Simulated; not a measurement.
# K2SnCl6, a composed functional: a self-consistent calculation at fixed positions

Program: an electronic-structure code (development build), plane waves with its own PAW datasets. The cell is a slab in vacuum. It was generated, and needn't be a real material.

## Input

Lengths are in Å, energies in eV and positions fractional. Keys for the starting density, mixing and convergence are left out.

```yaml
crystal:
  lattice:
    - [7.158816, 0.0, 0.0]
    - [-3.74312, -6.09737, 0.0]
    - [0.0, 0.0, 17.213054]
  atoms:
    - { symbol: K, position: [0.505295, 0.524805, 0.256401] }
    - { symbol: K, position: [0.825545, 0.163917, 0.082163] }
    - { symbol: Sn, position: [0.140871, 0.833888, 0.168817] }
    - { symbol: Cl, position: [0.320787, 0.161579, 0.083688] }
    - { symbol: Cl, position: [0.498597, 0.016426, 0.253395] }
    - { symbol: Cl, position: [0.011557, 0.544707, 0.26058] }
    - { symbol: Cl, position: [0.849391, 0.679027, 0.083138] }
    - { symbol: Cl, position: [0.017111, 0.033974, 0.259771] }
    - { symbol: Cl, position: [0.32162, 0.667578, 0.089026] }
kpoints:
  mp_grid: { grid: [3, 3, 1], shift: [0.5, 0.0, 0.0] }
magnetization:
  spin_polarized: false
scf:
  occupations: { method: fermi_dirac, width: 0.0132 }
  lower_state_search: "off"
hamiltonian:
  pseudopotentials: { kind: paw }
  xc:
    exchange: { pbe: { weight: 1.0, kappa: 1.102, mu: 0.1286 } }
    correlation: lyp
basis:
  ecutwfc: 420
```

## Result

- Free energy: -15355.3460 eV per cell, -1706.1496 eV per atom (its zero depends on the PAW datasets)
- Energy extrapolated to zero smearing: -15355.3460 eV per cell
- Valence electrons: 74
- k-points at the start of the run: 5
- Spin: not polarised

Electrons near each atom are the smooth valence density's integral over a sphere (radii in Å: K 1.40, Sn 1.40, Cl 1.28). The spheres may overlap, only waves up to 11 Å⁻¹ are summed, and the values aren't ionic charges.

| Atom | Electrons |
|---|---|
| K 1 | 7.76 |
| K 2 | 7.76 |
| Sn 3 | 12.25 |
| Cl 4 | 6.18 |
| Cl 5 | 6.15 |
| Cl 6 | 6.21 |
| Cl 7 | 6.24 |
| Cl 8 | 6.16 |
| Cl 9 | 6.17 |

Long-wave Fourier components of the smooth valence density, as its integral over the cell times exp(-iG·r), in electrons:

| h k l | d, Å | Re | Im |
|---|---|---|---|
| 0 0 1 | 17.213 | 30.6 | -56.1 |
| 0 0 2 | 8.607 | -20.7 | -32.3 |
| 1 -1 0 | 6.246 | -3.93 | -10.6 |
| 1 0 0 | 6.101 | 7.62 | -9.51 |
| 0 1 0 | 6.097 | 6.23 | 10.3 |
| 1 -1 1 | 5.871 | -12.3 | -1.72 |
| 1 -1 -1 | 5.871 | 6.19 | -7.35 |
| 1 0 1 | 5.750 | -3.91 | -9.35 |
| 1 0 -1 | 5.750 | 13.2 | 1.85 |
| 0 1 1 | 5.747 | 13.5 | -0.55 |
| 0 1 -1 | 5.747 | -5.11 | 8.57 |
| 0 0 3 | 5.738 | -8.54 | 0.26 |
| 1 -1 2 | 5.055 | -7.51 | 10.5 |
| 1 -1 -2 | 5.055 | 7.84 | 1.33 |

This state isn't known to be the ground state.
